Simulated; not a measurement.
# Sm4Ni4, a composed functional: a self-consistent calculation at fixed positions

Program: an electronic-structure code (development build), plane waves with its own PAW datasets. The cell is a known structure type with other elements put in, at an estimated volume. It was generated, and needn't be a real material.

## Input

Lengths are in Å, energies in eV and positions fractional. Keys for the starting density, mixing and convergence are left out.

```yaml
crystal:
  lattice:
    - [7.281665, 0.0, 0.0]
    - [0.0, 4.291911, 0.0]
    - [0.0, 0.0, 5.635738]
  atoms:
    - { symbol: Sm, position: [0.181, 0.25, 0.128] }
    - { symbol: Sm, position: [0.319, 0.75, 0.628] }
    - { symbol: Sm, position: [0.681, 0.25, 0.372] }
    - { symbol: Sm, position: [0.819, 0.75, 0.872] }
    - { symbol: Ni, position: [0.037, 0.25, 0.615] }
    - { symbol: Ni, position: [0.463, 0.75, 0.115] }
    - { symbol: Ni, position: [0.537, 0.25, 0.885] }
    - { symbol: Ni, position: [0.963, 0.75, 0.385] }
kpoints:
  mp_grid: { grid: [3, 4, 3], shift: [0.5, 0.5, 0.0] }
magnetization:
  spin_polarized: false
scf:
  occupations: { method: gaussian, width: 0.0588 }
  lower_state_search: standard
hamiltonian:
  pseudopotentials: { kind: paw }
  xc: { exchange: r2scan, correlation: pbe }
basis:
  ecutwfc: 500
```

## Result

- Free energy: -56387.9150 eV per cell, -7048.4894 eV per atom (its zero depends on the PAW datasets)
- Energy extrapolated to zero smearing: -56387.8891 eV per cell
- Valence electrons: 136
- k-points at the start of the run: 8
- Spin: not polarised

Electrons near each atom are the smooth valence density's integral over a sphere (radii in Å: Sm 1.40, Ni 1.38). The spheres may overlap, only waves up to 11 Å⁻¹ are summed, and the values aren't ionic charges.

| Atom | Electrons |
|---|---|
| Sm 1 | 13.71 |
| Sm 2 | 13.71 |
| Sm 3 | 13.71 |
| Sm 4 | 13.71 |
| Ni 5 | 17.59 |
| Ni 6 | 17.59 |
| Ni 7 | 17.59 |
| Ni 8 | 17.59 |

Long-wave Fourier components of the smooth valence density, as the integral over the cell of the density times exp(-iG·r), in electrons:

| h k l | d, Å | Re | Im |
|---|---|---|---|
| 1 0 1 | 4.457 | -32.5 | 0.00 |
| 1 0 -1 | 4.457 | -32.5 | 0.00 |
| 2 0 0 | 3.641 | 26.6 | 0.00 |
| 0 1 1 | 3.414 | 10.3 | 0.00 |
| 0 1 -1 | 3.414 | -10.3 | 0.00 |
| 1 1 1 | 3.091 | -12.9 | 0.00 |
| 1 1 -1 | 3.091 | -12.9 | 0.00 |
| 1 -1 1 | 3.091 | 12.9 | 0.00 |
| 1 -1 -1 | 3.091 | 12.9 | 0.00 |
| 2 0 1 | 3.058 | -2.98 | 0.00 |
| 2 0 -1 | 3.058 | 2.98 | 0.00 |
| 0 0 2 | 2.818 | 5.18 | 0.00 |
| 2 1 0 | 2.776 | -48.1 | 0.00 |
| 2 -1 0 | 2.776 | 48.1 | 0.00 |

This state isn't known to be the ground state. Spin polarisation was switched off, and a magnetic state may lie much lower.
